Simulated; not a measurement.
# Cd4Pt4Sb4Pd, r2SCAN: a self-consistent calculation at fixed positions

Program: an electronic-structure code (development build), plane waves with its own PAW datasets. The cell is a crystal's, with a point defect. It was generated, and needn't be a real material.

## Input

Lengths are in Å, energies in eV and positions fractional. Keys for the starting density, mixing and convergence are left out.

```yaml
crystal:
  lattice:
    - [8.006726, -0.205744, -0.226487]
    - [-0.122913, 4.737708, -0.015019]
    - [-0.235821, -0.026176, 8.199489]
  atoms:
    - { symbol: Cd, position: [0.846035, 0.744926, 0.40914] }
    - { symbol: Cd, position: [0.653942, 0.249644, 0.911868] }
    - { symbol: Cd, position: [0.342657, 0.751573, 0.082448] }
    - { symbol: Cd, position: [0.148915, 0.243066, 0.590496] }
    - { symbol: Pt, position: [0.498008, 0.746321, 0.67059] }
    - { symbol: Pt, position: [0.00598, 0.246046, 0.177875] }
    - { symbol: Pt, position: [0.996481, 0.756346, 0.82292] }
    - { symbol: Pt, position: [0.50209, 0.246909, 0.336733] }
    - { symbol: Sb, position: [0.701761, 0.767991, 0.108877] }
    - { symbol: Sb, position: [0.807896, 0.247956, 0.595803] }
    - { symbol: Sb, position: [0.194433, 0.750723, 0.40861] }
    - { symbol: Sb, position: [0.295694, 0.239264, 0.89735] }
    - { symbol: Pd, position: [0.49706, 0.730851, 0.390258] }
kpoints:
  mp_grid: { grid: [3, 4, 3], shift: [0.0, 0.5, 0.5] }
magnetization:
  spin_polarized: false
scf:
  occupations: { method: fermi_dirac, width: 0.0176 }
  lower_state_search: "off"
hamiltonian:
  pseudopotentials: { kind: paw }
  xc: r2scan
basis:
  ecutwfc: 500
```

## Result

- Free energy: -116193.6352 eV per cell, -8937.9719 eV per atom (its zero depends on the PAW datasets)
- Energy extrapolated to zero smearing: -116193.6309 eV per cell
- Valence electrons: 230
- k-points at the start of the run: 18
- Spin: not polarised

Electrons near each atom are the smooth valence density's integral over a sphere (radii in Å: Cd 1.40, Pt 1.40, Sb 1.40, Pd 1.40). The spheres may overlap, only waves up to 11 Å⁻¹ are summed, and the values aren't ionic charges.

| Atom | Electrons |
|---|---|
| Cd 1 | 18.84 |
| Cd 2 | 18.68 |
| Cd 3 | 18.75 |
| Cd 4 | 18.79 |
| Pt 5 | 16.89 |
| Pt 6 | 16.61 |
| Pt 7 | 16.62 |
| Pt 8 | 17.00 |
| Sb 9 | 13.07 |
| Sb 10 | 13.02 |
| Sb 11 | 13.16 |
| Sb 12 | 13.04 |
| Pd 13 | 17.95 |

Long-wave Fourier components of the smooth valence density, as its integral over the cell times exp(-iG·r), in electrons:

| h k l | d, Å | Re | Im |
|---|---|---|---|
| 0 0 1 | 8.189 | -15.5 | -9.93 |
| 1 0 0 | 7.989 | -14.4 | -0.57 |
| 1 0 -1 | 5.890 | -7.46 | -10.6 |
| 1 0 1 | 5.561 | -4.06 | 9.10 |
| 0 1 0 | 4.733 | 1.83 | 14.7 |
| 1 -1 0 | 4.168 | 2.19 | 13.9 |
| 0 1 -1 | 4.113 | -16.5 | -11.4 |
| 0 0 2 | 4.095 | 14.3 | 14.6 |
| 0 1 1 | 4.083 | 22.6 | -9.23 |
| 2 0 0 | 3.994 | 11.4 | -0.53 |
| 1 1 0 | 3.982 | 2.06 | -14.6 |
| 1 -1 -1 | 3.748 | -20.9 | -8.53 |
| 1 0 -2 | 3.732 | 3.29 | 12.5 |
| 1 -1 1 | 3.681 | -2.61 | -10.0 |

This state isn't known to be the ground state.
